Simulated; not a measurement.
# Hg5O10, PBE: a self-consistent calculation at fixed positions

Program: an electronic-structure code (development build), plane waves with its own PAW datasets. The cell is a slab in vacuum. It was generated, and needn't be a real material.

## Input

Lengths are in Å, energies in eV and positions fractional. Keys for the starting density, mixing and convergence are left out.

```yaml
crystal:
  lattice:
    - [3.534688, 0.0, 0.0]
    - [-0.65329, -3.42997, 0.0]
    - [0.0, 0.0, 29.48383105]
  atoms:
    - { symbol: Hg, position: [0.104341, 0.135949, 0.27768655] }
    - { symbol: Hg, position: [0.311481, 0.343775, 0.38713819] }
    - { symbol: Hg, position: [0.608053, 0.585272, 0.5016388] }
    - { symbol: Hg, position: [0.843701, 0.845892, 0.60963112] }
    - { symbol: Hg, position: [0.082186, 0.117051, 0.72164402] }
    - { symbol: O, position: [0.500096, 0.533899, 0.24297595] }
    - { symbol: O, position: [0.739684, 0.699219, 0.35473903] }
    - { symbol: O, position: [0.995642, 0.005023, 0.46770272] }
    - { symbol: O, position: [0.258807, 0.218954, 0.58055645] }
    - { symbol: O, position: [0.463305, 0.533997, 0.69412649] }
    - { symbol: O, position: [0.707943, 0.731563, 0.30469555] }
    - { symbol: O, position: [0.927073, 0.997903, 0.41587814] }
    - { symbol: O, position: [0.22537, 0.176484, 0.52930347] }
    - { symbol: O, position: [0.451243, 0.409386, 0.6399177] }
    - { symbol: O, position: [0.676646, 0.672972, 0.75702405] }
kpoints:
  mp_grid: { grid: [5, 5, 1], shift: [0.5, 0.0, 0.0] }
magnetization:
  spin_polarized: false
scf:
  occupations: { method: fermi_dirac }
hamiltonian:
  pseudopotentials: { kind: paw }
  xc: pbe
basis:
  ecutwfc: 420
efield:
  axis: 3
  dipole_correction: true
  amplitude: -0.119
```

## Result

- Free energy: -74709.8768 eV per cell, -4980.6585 eV per atom (its zero depends on the PAW datasets)
- Energy extrapolated to zero smearing: -74709.7043 eV per cell
- Valence electrons: 160
- k-points at the start of the run: 13
- Spin: not polarised

Electrons near each atom are the smooth valence density's integral over a sphere (radii in Å: Hg 1.40, O 0.95). The spheres may overlap, only waves up to 11 Å⁻¹ are summed, and the values aren't ionic charges.

| Atom | Electrons |
|---|---|
| Hg 1 | 18.71 |
| Hg 2 | 18.96 |
| Hg 3 | 18.73 |
| Hg 4 | 18.72 |
| Hg 5 | 18.62 |
| O 6 | 5.37 |
| O 7 | 5.64 |
| O 8 | 5.57 |
| O 9 | 5.64 |
| O 10 | 5.49 |
| O 11 | 5.63 |
| O 12 | 5.68 |
| O 13 | 5.65 |
| O 14 | 5.51 |
| O 15 | 5.33 |

Long-wave Fourier components of the smooth valence density, as its integral over the cell times exp(-iG·r), in electrons:

| h k l | d, Å | Re | Im |
|---|---|---|---|
| 0 0 1 | 29.484 | -90.4 | -0.47 |
| 0 0 2 | 14.742 | -16.9 | -0.24 |
| 0 0 3 | 9.828 | 28.1 | 1.63 |
| 0 0 4 | 7.371 | 17.5 | -2.49 |
| 0 0 5 | 5.897 | -14.3 | 2.47 |
| 0 0 6 | 4.914 | -20.9 | -1.88 |
| 0 0 7 | 4.212 | 8.29 | 0.70 |
| 0 0 8 | 3.686 | 42.4 | 0.78 |
| 1 0 0 | 3.472 | 6.61 | -4.01 |
| 1 0 1 | 3.448 | -6.57 | 1.09 |
| 1 0 -1 | 3.448 | 8.01 | -3.77 |
| 0 1 0 | 3.430 | 2.55 | -8.75 |
| 0 1 1 | 3.407 | -5.55 | 6.98 |
| 0 1 -1 | 3.407 | 8.70 | -3.42 |

This state isn't known to be the ground state.
